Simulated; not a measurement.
# S4Y2Si4, a composed functional: a self-consistent calculation at fixed positions

Program: an electronic-structure code (development build), plane waves with its own PAW datasets. The cell is a known structure type with other elements put in, then strained and with its atoms displaced. It was generated, and needn't be a real material.

## Input

Lengths are in Å, energies in eV and positions fractional. Keys for the starting density, mixing and convergence are left out.

```yaml
crystal:
  lattice:
    - [4.273232, -0.010656, 0.031252]
    - [-0.010656, 4.378537, -0.050226]
    - [0.0746, -0.119892, 10.357333]
  atoms:
    - { symbol: S, position: [0.743422, 0.260996, 0.000867] }
    - { symbol: S, position: [0.217102, 0.702303, 0.969103] }
    - { symbol: S, position: [0.238539, 0.252646, 0.61543] }
    - { symbol: S, position: [0.741983, 0.757109, 0.402299] }
    - { symbol: "Y", position: [0.277658, 0.263966, 0.238929] }
    - { symbol: "Y", position: [0.724086, 0.745124, 0.768123] }
    - { symbol: Si, position: [0.747911, 0.271498, 0.50446] }
    - { symbol: Si, position: [0.213571, 0.745481, 0.48008] }
    - { symbol: Si, position: [0.265627, 0.215124, 0.862867] }
    - { symbol: Si, position: [0.734541, 0.729485, 0.165049] }
kpoints:
  mp_grid: { grid: [3, 3, 1], shift: [0, 0, 0] }
magnetization:
  spin_polarized: false
scf:
  occupations: { method: fermi_dirac }
hamiltonian:
  pseudopotentials: { kind: paw }
  xc: { exchange: pbesol, correlation: pbesol, exx: { coeff: 0.257 } }
basis:
  ecutwfc: 420
```

## Result

The hybrid ran on the mesh above. Its free energy and density were then corrected to a 4×4×2 mesh, by adding the change that a PBEsol run showed between the two meshes.

- Free energy: -13692.4533 eV per cell, -1369.2453 eV per atom (its zero depends on the PAW datasets)
- Valence electrons: 62
- k-points at the start of the run: 5
- Spin: not polarised

Electrons near each atom are the smooth valence density's integral over a sphere (radii in Å: S 1.32, Y 1.40, Si 1.40). The spheres may overlap, only waves up to 11 Å⁻¹ are summed, and the values aren't ionic charges.

| Atom | Electrons |
|---|---|
| S 1 | 5.29 |
| S 2 | 5.35 |
| S 3 | 5.35 |
| S 4 | 5.59 |
| Y 5 | 8.70 |
| Y 6 | 8.68 |
| Si 7 | 3.33 |
| Si 8 | 3.44 |
| Si 9 | 3.23 |
| Si 10 | 3.08 |

Long-wave Fourier components of the smooth valence density, as its integral over the cell times exp(-iG·r), in electrons:

| h k l | d, Å | Re | Im |
|---|---|---|---|
| 0 0 1 | 10.354 | 1.27 | 0.72 |
| 0 0 2 | 5.177 | -1.70 | 2.97 |
| 0 1 0 | 4.378 | -2.45 | -0.03 |
| 1 0 0 | 4.273 | -1.67 | 0.12 |
| 0 1 -1 | 4.066 | 5.19 | -0.98 |
| 0 1 1 | 3.999 | -7.19 | 0.26 |
| 1 0 1 | 3.970 | -5.51 | 0.43 |
| 1 0 -1 | 3.930 | 4.91 | -0.50 |
| 0 0 3 | 3.451 | -0.39 | 1.96 |
| 0 1 -2 | 3.381 | 6.63 | -0.42 |
| 1 0 2 | 3.319 | -1.11 | 0.55 |
| 0 1 2 | 3.305 | -7.56 | 0.26 |
| 1 0 -2 | 3.272 | 6.49 | 0.83 |
| 1 -1 0 | 3.065 | 10.1 | -0.11 |

This state isn't known to be the ground state.
